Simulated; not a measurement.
# Fe4Si4O12, PBE +U: a self-consistent calculation at fixed positions

Program: an electronic-structure code (development build), plane waves with its own PAW datasets. The cell matches entry 1550517 of the Crystallography Open Database, at 1.028 times its volume per atom.

## Input

Lengths are in Å, energies in eV and positions fractional. Keys for the starting density, mixing and convergence are left out.

```yaml
crystal:
  lattice:
    - [10.1760918, 0.0, 0.0]
    - [0.0, 5.52912427, 0.0]
    - [0.0, 0.0, -2.51828497]
  atoms:
    - { symbol: Fe, position: [0.25, 0.25, 0.0], spin: 4.0 }
    - { symbol: Fe, position: [0.75, 0.75, 0.0], spin: 4.0 }
    - { symbol: Fe, position: [0.25, 0.75, 0.0], spin: -4.0 }
    - { symbol: Fe, position: [0.75, 0.25, 0.0], spin: -4.0 }
    - { symbol: Si, position: [0.0, 0.0, 0.0] }
    - { symbol: Si, position: [0.5, 0.5, 0.0] }
    - { symbol: Si, position: [0.0, 0.5, 0.5] }
    - { symbol: Si, position: [0.5, 0.0, 0.5] }
    - { symbol: O, position: [0.0, 0.702, 0.0] }
    - { symbol: O, position: [0.5, 0.202, 0.0] }
    - { symbol: O, position: [0.0, 0.298, 0.0] }
    - { symbol: O, position: [0.5, 0.798, 0.0] }
    - { symbol: O, position: [0.336, 0.0, 0.5] }
    - { symbol: O, position: [0.836, 0.5, 0.5] }
    - { symbol: O, position: [0.164, 0.5, 0.5] }
    - { symbol: O, position: [0.664, 0.0, 0.5] }
    - { symbol: O, position: [0.115, 0.0, 0.5] }
    - { symbol: O, position: [0.615, 0.5, 0.5] }
    - { symbol: O, position: [0.385, 0.5, 0.5] }
    - { symbol: O, position: [0.885, 0.0, 0.5] }
kpoints:
  mp_grid: { grid: [2, 3, 7], shift: [0.5, 0.0, 0.5] }
magnetization:
  spin_polarized: true
scf:
  occupations: { method: fermi_dirac }
hamiltonian:
  pseudopotentials: { kind: paw }
  xc: pbe
  hubbard:
    projectors: all-electron-ortho-atomic
    sites: [{ species: Fe, l: d, u_eff: 2.42 }]
basis:
  ecutwfc: 420
```

## Result

- Free energy: -27269.3390 eV per cell, -1363.4670 eV per atom (its zero depends on the PAW datasets)
- Energy extrapolated to zero smearing: -27269.3385 eV per cell
- Valence electrons: 152
- k-points at the start of the run: 12
- Spin: collinear
- Total spin moment of the cell: about 0.0 μB

Electrons near each atom are the smooth valence density's integral over a sphere (radii in Å: Fe 1.40, Si 1.40, O 0.95). The spheres may overlap, only waves up to 11 Å⁻¹ are summed, and the values aren't ionic charges. The spin moments are the program's own, from other spheres that don't overlap.

| Atom | Electrons | Spin moment, μB |
|---|---|---|
| Fe 1 | 15.83 | 3.32 |
| Fe 2 | 15.83 | 3.32 |
| Fe 3 | 15.83 | -3.32 |
| Fe 4 | 15.83 | -3.32 |
| Si 5 | 8.40 | 0.00 |
| Si 6 | 8.40 | 0.00 |
| Si 7 | 8.71 | 0.00 |
| Si 8 | 8.71 | 0.00 |
| O 9 | 6.22 | 0.00 |
| O 10 | 6.22 | 0.00 |
| O 11 | 6.22 | 0.00 |
| O 12 | 6.22 | 0.00 |
| O 13 | 6.00 | 0.00 |
| O 14 | 6.00 | 0.00 |
| O 15 | 6.00 | 0.00 |
| O 16 | 6.00 | 0.00 |
| O 17 | 6.02 | 0.00 |
| O 18 | 6.02 | 0.00 |
| O 19 | 6.02 | 0.00 |
| O 20 | 6.02 | 0.00 |

Long-wave Fourier components of the smooth valence density, as the integral over the cell of the density times exp(-iG·r), in electrons:

| h k l | d, Å | Re | Im |
|---|---|---|---|
| 2 0 0 | 5.088 | -31.8 | 0.00 |
| 1 1 0 | 4.858 | -1.36 | 0.00 |
| 1 -1 0 | 4.858 | -1.36 | 0.00 |
| 3 1 0 | 2.891 | 2.58 | 0.00 |
| 3 -1 0 | 2.891 | 2.58 | 0.00 |
| 0 2 0 | 2.765 | -19.9 | 0.00 |
| 4 0 0 | 2.544 | 35.2 | 0.00 |
| 0 0 1 | 2.518 | 24.6 | 0.00 |
| 2 2 0 | 2.429 | 23.7 | 0.00 |
| 2 -2 0 | 2.429 | 23.7 | 0.00 |
| 2 0 1 | 2.257 | -18.1 | 0.00 |
| 2 0 -1 | 2.257 | -18.1 | 0.00 |
| 1 1 1 | 2.236 | -6.41 | 0.00 |
| 1 1 -1 | 2.236 | -6.41 | 0.00 |

This state isn't known to be the ground state.
